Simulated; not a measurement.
# Nb2La3Al6, r2SCAN: a self-consistent calculation at fixed positions

Program: an electronic-structure code (development build), plane waves with its own PAW datasets. The cell is disordered. It was generated, and needn't be a real material.

## Input

Lengths are in Å, energies in eV and positions fractional. Keys for the starting density, mixing and convergence are left out.

```yaml
crystal:
  lattice:
    - [5.525341, 0.34206, 0.347442]
    - [0.061691, 6.102431, -0.428799]
    - [-0.095192, 0.051476, 6.04436]
  atoms:
    - { symbol: Nb, position: [0.866812, 0.789181, 0.926827] }
    - { symbol: Nb, position: [0.504358, 0.768078, 0.637387] }
    - { symbol: La, position: [0.800552, 0.256467, 0.086469] }
    - { symbol: La, position: [0.901727, 0.410847, 0.589181] }
    - { symbol: La, position: [0.293369, 0.478781, 0.961491] }
    - { symbol: Al, position: [0.452437, 0.398546, 0.414861] }
    - { symbol: Al, position: [0.186103, 0.688463, 0.369912] }
    - { symbol: Al, position: [0.223353, 0.133825, 0.277614] }
    - { symbol: Al, position: [0.314825, 0.146779, 0.63765] }
    - { symbol: Al, position: [0.6045, 0.675858, 0.236501] }
    - { symbol: Al, position: [0.980653, 0.963521, 0.578027] }
kpoints:
  mp_grid: { grid: [3, 3, 3], shift: [0.5, 0.0, 0.5] }
magnetization:
  spin_polarized: false
scf:
  occupations: { method: fermi_dirac }
  lower_state_search: "off"
hamiltonian:
  pseudopotentials: { kind: paw }
  xc: r2scan
basis:
  ecutwfc: 500
```

## Result

- Free energy: -31152.1774 eV per cell, -2832.0161 eV per atom (its zero depends on the PAW datasets)
- Energy extrapolated to zero smearing: -31152.0287 eV per cell
- Valence electrons: 77
- k-points at the start of the run: 14
- Spin: not polarised

Electrons near each atom are the smooth valence density's integral over a sphere (radii in Å: Nb 1.40, La 1.40, Al 1.40). The spheres may overlap, only waves up to 11 Å⁻¹ are summed, and the values aren't ionic charges.

| Atom | Electrons |
|---|---|
| Nb 1 | 11.58 |
| Nb 2 | 11.71 |
| La 3 | 8.60 |
| La 4 | 8.75 |
| La 5 | 8.72 |
| Al 6 | 3.20 |
| Al 7 | 2.83 |
| Al 8 | 2.60 |
| Al 9 | 2.90 |
| Al 10 | 2.83 |
| Al 11 | 2.70 |

Long-wave Fourier components of the smooth valence density, as its integral over the cell times exp(-iG·r), in electrons:

| h k l | d, Å | Re | Im |
|---|---|---|---|
| 0 1 0 | 6.091 | -10.7 | 7.37 |
| 0 0 1 | 6.026 | 4.22 | 11.1 |
| 1 0 0 | 5.527 | 2.09 | 7.99 |
| 0 1 -1 | 4.431 | 9.95 | -0.34 |
| 1 1 0 | 4.244 | -1.47 | -3.59 |
| 1 0 1 | 4.182 | 5.51 | 2.78 |
| 0 1 1 | 4.151 | -11.8 | -1.14 |
| 1 0 -1 | 3.972 | 8.01 | 5.57 |
| 1 -1 0 | 3.957 | 1.80 | 9.70 |
| 1 1 -1 | 3.479 | -0.63 | 23.7 |
| 1 1 1 | 3.461 | 4.78 | 10.6 |
| 1 -1 1 | 3.435 | 3.33 | 0.65 |
| 1 -1 -1 | 3.193 | 10.8 | -4.02 |
| 0 2 0 | 3.046 | -11.4 | 8.63 |

This state isn't known to be the ground state.
